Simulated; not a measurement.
# Te4Au2Cl2, PBEsol: a self-consistent calculation at fixed positions

Program: an electronic-structure code (development build), plane waves with its own PAW datasets. The cell is strained, with displaced atoms. It was generated, and needn't be a real material.

## Input

Lengths are in Å, energies in eV and positions fractional. Keys for the starting density, mixing and convergence are left out.

```yaml
crystal:
  lattice:
    - [3.843128, 0.051366, -0.003175]
    - [1.845748, -5.785551, 0.032899]
    - [0.006929, 0.05099, -8.563367]
  atoms:
    - { symbol: Te, position: [0.597221, 0.783961, 0.943651] }
    - { symbol: Te, position: [0.398551, 0.220066, 0.455512] }
    - { symbol: Te, position: [0.381372, 0.218828, 0.052272] }
    - { symbol: Te, position: [0.591366, 0.742011, 0.547083] }
    - { symbol: Au, position: [0.106007, 0.822844, 0.740974] }
    - { symbol: Au, position: [0.891825, 0.178481, 0.259542] }
    - { symbol: Cl, position: [0.864544, 0.304766, 0.760671] }
    - { symbol: Cl, position: [0.132955, 0.677822, 0.257812] }
kpoints:
  mp_grid: { grid: [5, 3, 2], shift: [0.0, 0.5, 0.0] }
magnetization:
  spin_polarized: false
scf:
  occupations: { method: fermi_dirac }
  lower_state_search: "off"
hamiltonian:
  pseudopotentials: { kind: paw }
  xc: pbesol
basis:
  ecutwfc: 420
```

## Result

- Free energy: -55743.0619 eV per cell, -6967.8827 eV per atom (its zero depends on the PAW datasets)
- Energy extrapolated to zero smearing: -55743.0381 eV per cell
- Valence electrons: 116
- k-points at the start of the run: 16
- Spin: not polarised

Electrons near each atom are the smooth valence density's integral over a sphere (radii in Å: Te 1.40, Au 1.40, Cl 1.28). The spheres may overlap, only waves up to 11 Å⁻¹ are summed, and the values aren't ionic charges.

| Atom | Electrons |
|---|---|
| Te 1 | 14.18 |
| Te 2 | 14.14 |
| Te 3 | 14.14 |
| Te 4 | 14.13 |
| Au 5 | 18.13 |
| Au 6 | 18.09 |
| Cl 7 | 6.16 |
| Cl 8 | 6.15 |

Long-wave Fourier components of the smooth valence density, as its integral over the cell times exp(-iG·r), in electrons:

| h k l | d, Å | Re | Im |
|---|---|---|---|
| 0 0 1 | 8.563 | -2.44 | 0.57 |
| 0 1 0 | 5.809 | 17.2 | -0.13 |
| 0 1 -1 | 4.834 | 35.6 | -0.76 |
| 0 1 1 | 4.781 | -30.7 | -0.84 |
| 0 0 2 | 4.282 | -1.01 | 1.41 |
| 1 0 0 | 3.677 | -7.65 | -1.53 |
| 1 1 0 | 3.619 | -1.86 | -2.68 |
| 0 1 -2 | 3.466 | -4.87 | -1.40 |
| 0 1 2 | 3.427 | -2.31 | 0.98 |
| 1 0 1 | 3.385 | 2.41 | -0.86 |
| 1 0 -1 | 3.372 | -2.44 | 0.47 |
| 1 1 -1 | 3.337 | -8.99 | -0.48 |
| 1 1 1 | 3.331 | 0.99 | 1.61 |
| 0 2 0 | 2.905 | -52.8 | -4.33 |

This state isn't known to be the ground state.
